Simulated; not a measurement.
# Na6Se8Sb2, r2SCAN: a self-consistent calculation at fixed positions

Program: an electronic-structure code (development build), plane waves with its own PAW datasets. The cell is a known structure type with other elements put in, at an estimated volume. It was generated, and needn't be a real material.

## Input

Lengths are in Å, energies in eV and positions fractional. Keys for the starting density, mixing and convergence are left out.

```yaml
crystal:
  lattice:
    - [7.361818, 0.0, 0.0]
    - [0.0, 7.361818, 0.0]
    - [0.0, 0.0, 7.489527]
  atoms:
    - { symbol: Na, position: [0.0, 0.5, 0.0601] }
    - { symbol: Na, position: [0.5, 0.0, 0.9399] }
    - { symbol: Na, position: [0.5, 0.0, 0.4399] }
    - { symbol: Na, position: [0.0, 0.5, 0.5601] }
    - { symbol: Na, position: [0.0, 0.0, 0.5] }
    - { symbol: Na, position: [0.5, 0.5, 0.0] }
    - { symbol: Se, position: [0.2056, 0.1724, 0.1829] }
    - { symbol: Se, position: [0.1724, 0.7944, 0.8171] }
    - { symbol: Se, position: [0.7944, 0.8276, 0.1829] }
    - { symbol: Se, position: [0.8276, 0.2056, 0.8171] }
    - { symbol: Se, position: [0.7056, 0.3276, 0.3171] }
    - { symbol: Se, position: [0.6724, 0.7056, 0.6829] }
    - { symbol: Se, position: [0.2944, 0.6724, 0.3171] }
    - { symbol: Se, position: [0.3276, 0.2944, 0.6829] }
    - { symbol: Sb, position: [0.0, 0.0, 0.0] }
    - { symbol: Sb, position: [0.5, 0.5, 0.5] }
kpoints:
  mp_grid: { grid: [3, 3, 3], shift: [0.5, 0.5, 0.0] }
magnetization:
  spin_polarized: false
scf:
  occupations: { method: fermi_dirac }
  lower_state_search: "off"
hamiltonian:
  pseudopotentials: { kind: paw }
  xc: r2scan
basis:
  ecutwfc: 500
```

## Result

- Free energy: -65768.6976 eV per cell, -4110.5436 eV per atom (its zero depends on the PAW datasets)
- Energy extrapolated to zero smearing: -65768.6976 eV per cell
- Valence electrons: 212
- k-points at the start of the run: 6
- Spin: not polarised

Electrons near each atom are the smooth valence density's integral over a sphere (radii in Å: Na 1.40, Se 1.40, Sb 1.40). The spheres may overlap, only waves up to 11 Å⁻¹ are summed, and the values aren't ionic charges.

| Atom | Electrons |
|---|---|
| Na 1 | 8.21 |
| Na 2 | 8.21 |
| Na 3 | 8.21 |
| Na 4 | 8.21 |
| Na 5 | 8.19 |
| Na 6 | 8.19 |
| Se 7 | 15.12 |
| Se 8 | 15.12 |
| Se 9 | 15.12 |
| Se 10 | 15.12 |
| Se 11 | 15.12 |
| Se 12 | 15.12 |
| Se 13 | 15.12 |
| Se 14 | 15.12 |
| Sb 15 | 13.36 |
| Sb 16 | 13.36 |

Long-wave Fourier components of the smooth valence density, as the integral over the cell of the density times exp(-iG·r), in electrons:

| h k l | d, Å | Re | Im |
|---|---|---|---|
| 0 1 1 | 5.250 | 25.5 | 0.00 |
| 0 1 -1 | 5.250 | 25.5 | 0.00 |
| 1 0 1 | 5.250 | 25.5 | 0.00 |
| 1 0 -1 | 5.250 | 25.5 | 0.00 |
| 1 1 0 | 5.206 | 22.7 | 0.00 |
| 1 -1 0 | 5.206 | 22.7 | 0.00 |
| 0 0 2 | 3.745 | -10.1 | 0.00 |
| 0 2 0 | 3.681 | -6.07 | 0.00 |
| 2 0 0 | 3.681 | -6.07 | 0.00 |
| 0 1 2 | 3.338 | 0.00 | 12.2 |
| 0 1 -2 | 3.338 | 0.00 | -12.2 |
| 1 0 2 | 3.338 | 0.00 | -12.2 |
| 1 0 -2 | 3.338 | 0.00 | 12.2 |
| 0 2 1 | 3.304 | 0.00 | -12.3 |

This state isn't known to be the ground state.
